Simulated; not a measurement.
# EuO6Dy2, PBE: a self-consistent calculation at fixed positions

Program: an electronic-structure code (development build), plane waves with its own PAW datasets. The cell is a known structure type with other elements put in, then strained and with its atoms displaced. It was generated, and needn't be a real material.

## Input

Lengths are in Å, energies in eV and positions fractional. Keys for the starting density, mixing and convergence are left out.

```yaml
crystal:
  lattice:
    - [0.007291, 5.599293, 0.020456]
    - [3.67371, 0.004762, 0.021319]
    - [1.808429, 2.781929, -5.541678]
  atoms:
    - { symbol: Eu, position: [0.991964, 0.962444, 0.000237] }
    - { symbol: O, position: [0.499751, 0.435874, 0.002665] }
    - { symbol: Dy, position: [0.708977, 0.183364, 0.613877] }
    - { symbol: Dy, position: [0.314313, 0.746742, 0.407851] }
    - { symbol: O, position: [0.170746, 0.364639, 0.243393] }
    - { symbol: O, position: [0.63392, 0.322299, 0.27972] }
    - { symbol: O, position: [0.895382, 0.641313, 0.673555] }
    - { symbol: O, position: [0.420989, 0.654149, 0.72279] }
    - { symbol: O, position: [0.50259, 0.031234, 0.003333] }
kpoints:
  mp_grid: { grid: [4, 5, 3], shift: [0.5, 0.5, 0.5] }
magnetization:
  spin_polarized: false
scf:
  occupations: { method: fermi_dirac }
  lower_state_search: "off"
hamiltonian:
  pseudopotentials: { kind: paw }
  xc: pbe
basis:
  ecutwfc: 420
```

## Result

- Free energy: -33369.7330 eV per cell, -3707.7481 eV per atom (its zero depends on the PAW datasets)
- Energy extrapolated to zero smearing: -33368.6600 eV per cell
- Valence electrons: 93
- k-points at the start of the run: 30
- Spin: not polarised

Electrons near each atom are the smooth valence density's integral over a sphere (radii in Å: Eu 1.40, O 0.95, Dy 1.40). The spheres may overlap, only waves up to 11 Å⁻¹ are summed, and the values aren't ionic charges.

| Atom | Electrons |
|---|---|
| Eu 1 | 14.61 |
| O 2 | 5.49 |
| Dy 3 | 18.21 |
| Dy 4 | 18.12 |
| O 5 | 5.56 |
| O 6 | 5.61 |
| O 7 | 5.68 |
| O 8 | 5.61 |
| O 9 | 5.72 |

Long-wave Fourier components of the smooth valence density, as its integral over the cell times exp(-iG·r), in electrons:

| h k l | d, Å | Re | Im |
|---|---|---|---|
| 0 0 1 | 5.562 | -6.69 | 1.02 |
| 1 0 0 | 5.016 | -9.62 | 1.63 |
| 1 0 1 | 4.987 | -9.06 | 0.40 |
| 0 1 0 | 3.500 | 5.09 | 0.90 |
| 0 1 1 | 3.476 | 9.61 | -0.32 |
| 1 0 -1 | 3.102 | 23.3 | -1.47 |
| 1 0 2 | 3.081 | 24.3 | -5.26 |
| 1 1 1 | 3.075 | -12.8 | 3.14 |
| 1 -1 0 | 3.068 | -15.2 | 3.13 |
| 2 0 1 | 2.800 | 24.6 | -0.38 |
| 0 0 2 | 2.781 | 8.94 | -4.94 |
| 1 1 0 | 2.707 | 27.8 | 8.84 |
| 1 -1 1 | 2.693 | 27.2 | -8.39 |
| 1 -1 -1 | 2.680 | 25.0 | -5.88 |

This state isn't known to be the ground state.
